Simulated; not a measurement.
# Rh3Ce, r2SCANh: a self-consistent calculation at fixed positions

Program: an electronic-structure code (development build), plane waves with its own PAW datasets. The cell is strained, with displaced atoms. It was generated, and needn't be a real material.

## Input

Lengths are in Å, energies in eV and positions fractional. Keys for the starting density, mixing and convergence are left out.

```yaml
crystal:
  lattice:
    - [3.987854, -0.031186, 0.054914]
    - [-0.031186, 4.054475, -0.046914]
    - [0.054914, -0.046914, 3.854649]
  atoms:
    - { symbol: Rh, position: [0.99834, 0.50323, 0.499045], spin: 1.0 }
    - { symbol: Rh, position: [0.502865, 0.003248, 0.502925], spin: 1.0 }
    - { symbol: Rh, position: [0.50305, 0.499515, 0.994796], spin: 1.0 }
    - { symbol: Ce, position: [0.990006, 0.018375, 0.011261], spin: 1.0 }
kpoints:
  mp_grid: { grid: [3, 3, 3], shift: [0, 0, 0] }
magnetization:
  spin_polarized: true
scf:
  occupations: { method: fermi_dirac, width: 0.0833 }
hamiltonian:
  pseudopotentials: { kind: paw }
  xc: r2scanh
basis:
  ecutwfc: 500
```

## Result

The hybrid ran on the mesh above. Its free energy and density were then corrected to a 5×5×5 mesh, by adding the change that an r2SCAN run showed between the two meshes.

- Free energy: -25835.5117 eV per cell, -6458.8779 eV per atom (its zero depends on the PAW datasets)
- Valence electrons: 63
- k-points at the start of the run: 14
- Spin: collinear, with every site's spin moment under 0.01 μB

Electrons near each atom are the smooth valence density's integral over a sphere (radii in Å: Rh 1.40, Ce 1.40). The spheres may overlap, only waves up to 11 Å⁻¹ are summed, and the values aren't ionic charges.

| Atom | Electrons |
|---|---|
| Rh 1 | 16.51 |
| Rh 2 | 16.52 |
| Rh 3 | 16.49 |
| Ce 4 | 9.74 |

Long-wave Fourier components of the smooth valence density, as the integral over the cell of the density times exp(-iG·r), in electrons:

| h k l | d, Å | Re | Im |
|---|---|---|---|
| 0 1 0 | 4.053 | -6.27 | -0.85 |
| 1 0 0 | 3.986 | -6.24 | 1.05 |
| 0 0 1 | 3.853 | -6.31 | 0.11 |
| 1 -1 0 | 2.864 | -6.23 | 0.18 |
| 0 1 -1 | 2.826 | -6.18 | -0.13 |
| 1 1 0 | 2.821 | -6.15 | 0.12 |
| 1 0 1 | 2.809 | -6.18 | -0.70 |
| 0 1 1 | 2.760 | -6.21 | -0.83 |
| 1 0 -1 | 2.733 | -6.16 | 0.98 |
| 1 -1 1 | 2.340 | 27.4 | 0.53 |
| 1 1 1 | 2.280 | 26.3 | -0.63 |
| 1 1 -1 | 2.272 | 26.2 | -0.64 |
| 1 -1 -1 | 2.259 | 25.9 | 0.46 |
| 0 2 0 | 2.027 | 21.8 | -0.84 |

This state isn't known to be the ground state. A hybrid can settle in a wrong state on a partly filled d or f shell, so these values are doubtful.
